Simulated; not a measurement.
# BaBr2Mn2, PBE: a self-consistent calculation at fixed positions

Program: an electronic-structure code (development build), plane waves with its own PAW datasets. The cell is disordered. It was generated, and needn't be a real material.

## Input

Lengths are in Å, energies in eV and positions fractional. Keys for the starting density, mixing and convergence are left out.

```yaml
crystal:
  lattice:
    - [6.193113, 0.121051, 1.046609]
    - [-0.23396, 4.289282, -0.139648]
    - [-0.910315, 0.008245, 5.379008]
  atoms:
    - { symbol: Ba, position: [0.518834, 0.100304, 0.694273] }
    - { symbol: Br, position: [0.503245, 0.603982, 0.175255] }
    - { symbol: Br, position: [0.002543, 0.05799, 0.746796] }
    - { symbol: Mn, position: [0.138461, 0.563892, 0.502234] }
    - { symbol: Mn, position: [0.190969, 0.05804, 0.182922] }
kpoints:
  mp_grid: { grid: [3, 4, 4], shift: [0.5, 0.0, 0.0] }
magnetization:
  spin_polarized: false
scf:
  occupations: { method: fermi_dirac }
  lower_state_search: "off"
hamiltonian:
  pseudopotentials: { kind: paw }
  xc: pbe
basis:
  ecutwfc: 420
```

## Result

- Free energy: -19310.8188 eV per cell, -3862.1638 eV per atom (its zero depends on the PAW datasets)
- Energy extrapolated to zero smearing: -19310.6019 eV per cell
- Valence electrons: 54
- k-points at the start of the run: 26
- Spin: not polarised

Electrons near each atom are the smooth valence density's integral over a sphere (radii in Å: Ba 1.40, Br 1.40, Mn 1.40). The spheres may overlap, only waves up to 11 Å⁻¹ are summed, and the values aren't ionic charges.

| Atom | Electrons |
|---|---|
| Ba 1 | 7.40 |
| Br 2 | 6.04 |
| Br 3 | 6.13 |
| Mn 4 | 14.10 |
| Mn 5 | 14.03 |

Long-wave Fourier components of the smooth valence density, as its integral over the cell times exp(-iG·r), in electrons:

| h k l | d, Å | Re | Im |
|---|---|---|---|
| 1 0 0 | 6.277 | 6.35 | -22.3 |
| 0 0 1 | 5.454 | -7.89 | -5.02 |
| 0 1 0 | 4.293 | 5.27 | -1.71 |
| 1 0 -1 | 4.119 | 4.34 | 5.44 |
| 1 0 1 | 4.115 | -16.9 | 3.80 |
| 1 -1 0 | 3.611 | 0.04 | -2.04 |
| 1 1 0 | 3.480 | -0.34 | -1.09 |
| 0 1 -1 | 3.409 | 10.2 | -3.44 |
| 0 1 1 | 3.339 | 13.6 | -4.95 |
| 2 0 0 | 3.139 | -0.04 | -18.7 |
| 1 -1 1 | 3.036 | 9.10 | -15.3 |
| 1 -1 -1 | 2.987 | 19.1 | 2.10 |
| 1 1 -1 | 2.958 | 17.0 | -13.9 |
| 1 1 1 | 2.910 | -7.37 | -17.0 |

This state isn't known to be the ground state.
